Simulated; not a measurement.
# F11HfZrVNa, a composed functional: a self-consistent calculation at fixed positions

Program: an electronic-structure code (development build), plane waves with its own PAW datasets. The cell is a crystal's, with a point defect. It was generated, and needn't be a real material.

## Input

Lengths are in Å, energies in eV and positions fractional. Keys for the starting density, mixing and convergence are left out.

```yaml
crystal:
  lattice:
    - [4.568661, 3.361861, -0.027906]
    - [4.585011, -3.383886, -0.005172]
    - [3.446801, 0.015134, -6.983463]
  atoms:
    - { symbol: F, position: [0.272005, 0.265209, 0.891152] }
    - { symbol: F, position: [0.762962, 0.698762, 0.1279] }
    - { symbol: Hf, position: [0.486697, 0.511982, 0.767664] }
    - { symbol: Zr, position: [0.515356, 0.477366, 0.234696] }
    - { symbol: V, position: [0.975291, 0.996225, 0.518596] }
    - { symbol: F, position: [0.491595, 0.484444, 0.536227] }
    - { symbol: F, position: [0.217472, 0.773736, 0.680091] }
    - { symbol: F, position: [0.203679, 0.806995, 0.30862] }
    - { symbol: F, position: [0.751699, 0.202103, 0.323881] }
    - { symbol: F, position: [0.816935, 0.210505, 0.702044] }
    - { symbol: F, position: [0.319328, 0.660498, 0.005333] }
    - { symbol: F, position: [0.670951, 0.317787, 0.016623] }
    - { symbol: Na, position: [0.030921, 0.995619, 0.999403] }
    - { symbol: F, position: [0.250196, 0.242003, 0.362926] }
    - { symbol: F, position: [0.73226, 0.753952, 0.665208] }
kpoints:
  mp_grid: { grid: [4, 4, 3], shift: [0.5, 0.5, 0.0] }
magnetization:
  spin_polarized: false
scf:
  occupations: { method: fermi_dirac }
  lower_state_search: "off"
hamiltonian:
  pseudopotentials: { kind: paw }
  xc: { exchange: { b88: 0.85, rpw86: 0.15 }, correlation: pbe }
basis:
  ecutwfc: 420
```

## Result

- Free energy: -33308.5564 eV per cell, -2220.5704 eV per atom (its zero depends on the PAW datasets)
- Energy extrapolated to zero smearing: -33308.3631 eV per cell
- Valence electrons: 137
- k-points at the start of the run: 24
- Spin: not polarised

Electrons near each atom are the smooth valence density's integral over a sphere (radii in Å: F 0.96, Hf 1.40, Zr 1.40, V 1.40, Na 1.40). The spheres may overlap, only waves up to 11 Å⁻¹ are summed, and the values aren't ionic charges.

| Atom | Electrons |
|---|---|
| F 1 | 6.80 |
| F 2 | 6.76 |
| Hf 3 | 24.86 |
| Zr 4 | 10.64 |
| V 5 | 12.28 |
| F 6 | 6.85 |
| F 7 | 6.82 |
| F 8 | 6.71 |
| F 9 | 6.83 |
| F 10 | 6.75 |
| F 11 | 6.79 |
| F 12 | 6.78 |
| Na 13 | 8.45 |
| F 14 | 6.74 |
| F 15 | 6.78 |

Long-wave Fourier components of the smooth valence density, as its integral over the cell times exp(-iG·r), in electrons:

| h k l | d, Å | Re | Im |
|---|---|---|---|
| 0 0 1 | 6.971 | -1.04 | 15.7 |
| 0 1 0 | 5.227 | -20.1 | -0.48 |
| 1 0 0 | 5.189 | -19.8 | -1.60 |
| 1 0 1 | 4.890 | -6.30 | -14.7 |
| 0 1 1 | 4.888 | -15.2 | -13.0 |
| 1 1 1 | 4.520 | -4.29 | 12.2 |
| 1 1 0 | 4.097 | 63.2 | 2.95 |
| 0 1 -1 | 3.714 | -5.05 | 12.7 |
| 1 0 -1 | 3.686 | -7.36 | 9.58 |
| 1 1 2 | 3.548 | -9.51 | -0.90 |
| 0 0 2 | 3.485 | -11.4 | -2.08 |
| 1 0 2 | 3.378 | 47.0 | -6.32 |
| 1 -1 0 | 3.373 | 41.9 | -1.20 |
| 0 1 2 | 3.366 | 47.4 | -2.72 |

This state isn't known to be the ground state.
